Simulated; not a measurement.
# Sn4Sb4, r2SCAN: a self-consistent calculation at fixed positions

Program: an electronic-structure code (development build), plane waves with its own PAW datasets. The cell is strained, with displaced atoms. It was generated, and needn't be a real material.

## Input

Lengths are in Å, energies in eV and positions fractional. Keys for the starting density, mixing and convergence are left out.

```yaml
crystal:
  lattice:
    - [-6.117401, -0.094791, -0.011725]
    - [0.011725, 0.032158, 6.207953]
    - [3.159354, 6.140005, 3.141997]
  atoms:
    - { symbol: Sn, position: [0.974655, 0.0168, 0.968869] }
    - { symbol: Sn, position: [0.445583, 0.539199, 0.945226] }
    - { symbol: Sn, position: [0.7515, 0.776147, 0.502394] }
    - { symbol: Sn, position: [0.200179, 0.251205, 0.502632] }
    - { symbol: Sb, position: [0.72657, 0.254498, 0.4879] }
    - { symbol: Sb, position: [0.233924, 0.75377, 0.518206] }
    - { symbol: Sb, position: [0.946971, 0.515073, 0.003358] }
    - { symbol: Sb, position: [0.565457, 0.970733, 0.036321] }
kpoints:
  mp_grid: { grid: [4, 3, 3], shift: [0.5, 0.5, 0.0] }
magnetization:
  spin_polarized: false
scf:
  occupations: { method: gaussian, width: 0.0118 }
  lower_state_search: "off"
hamiltonian:
  pseudopotentials: { kind: paw }
  xc: r2scan
basis:
  ecutwfc: 500
```

## Result

- Free energy: -50149.7744 eV per cell, -6268.7218 eV per atom (its zero depends on the PAW datasets)
- Energy extrapolated to zero smearing: -50149.7744 eV per cell
- Valence electrons: 116
- k-points at the start of the run: 18
- Spin: not polarised

Electrons near each atom are the smooth valence density's integral over a sphere (radii in Å: Sn 1.40, Sb 1.40). The spheres may overlap, only waves up to 11 Å⁻¹ are summed, and the values aren't ionic charges.

| Atom | Electrons |
|---|---|
| Sn 1 | 12.19 |
| Sn 2 | 12.26 |
| Sn 3 | 12.20 |
| Sn 4 | 12.15 |
| Sb 5 | 13.11 |
| Sb 6 | 13.20 |
| Sb 7 | 13.08 |
| Sb 8 | 13.12 |

Long-wave Fourier components of the smooth valence density, as the integral over the cell of the density times exp(-iG·r), in electrons:

| h k l | d, Å | Re | Im |
|---|---|---|---|
| 0 0 1 | 6.074 | -1.12 | 4.01 |
| 0 1 1 | 5.551 | -4.01 | 1.09 |
| 1 0 -1 | 5.532 | -6.02 | 5.30 |
| 0 1 0 | 5.505 | 1.87 | 4.88 |
| 1 0 0 | 5.395 | 3.91 | 7.44 |
| 1 -1 -1 | 4.364 | 1.93 | 0.98 |
| 1 1 0 | 4.349 | 1.12 | 2.32 |
| 1 -1 -2 | 3.595 | -2.31 | -4.12 |
| 1 1 -1 | 3.561 | -3.73 | -7.06 |
| 1 1 1 | 3.511 | -3.52 | 7.72 |
| 1 -1 0 | 3.496 | -2.82 | 10.2 |
| 1 0 -2 | 3.426 | 5.73 | 5.20 |
| 0 1 2 | 3.408 | 5.25 | -2.98 |
| 0 1 -1 | 3.376 | 0.81 | 6.99 |

This state isn't known to be the ground state.
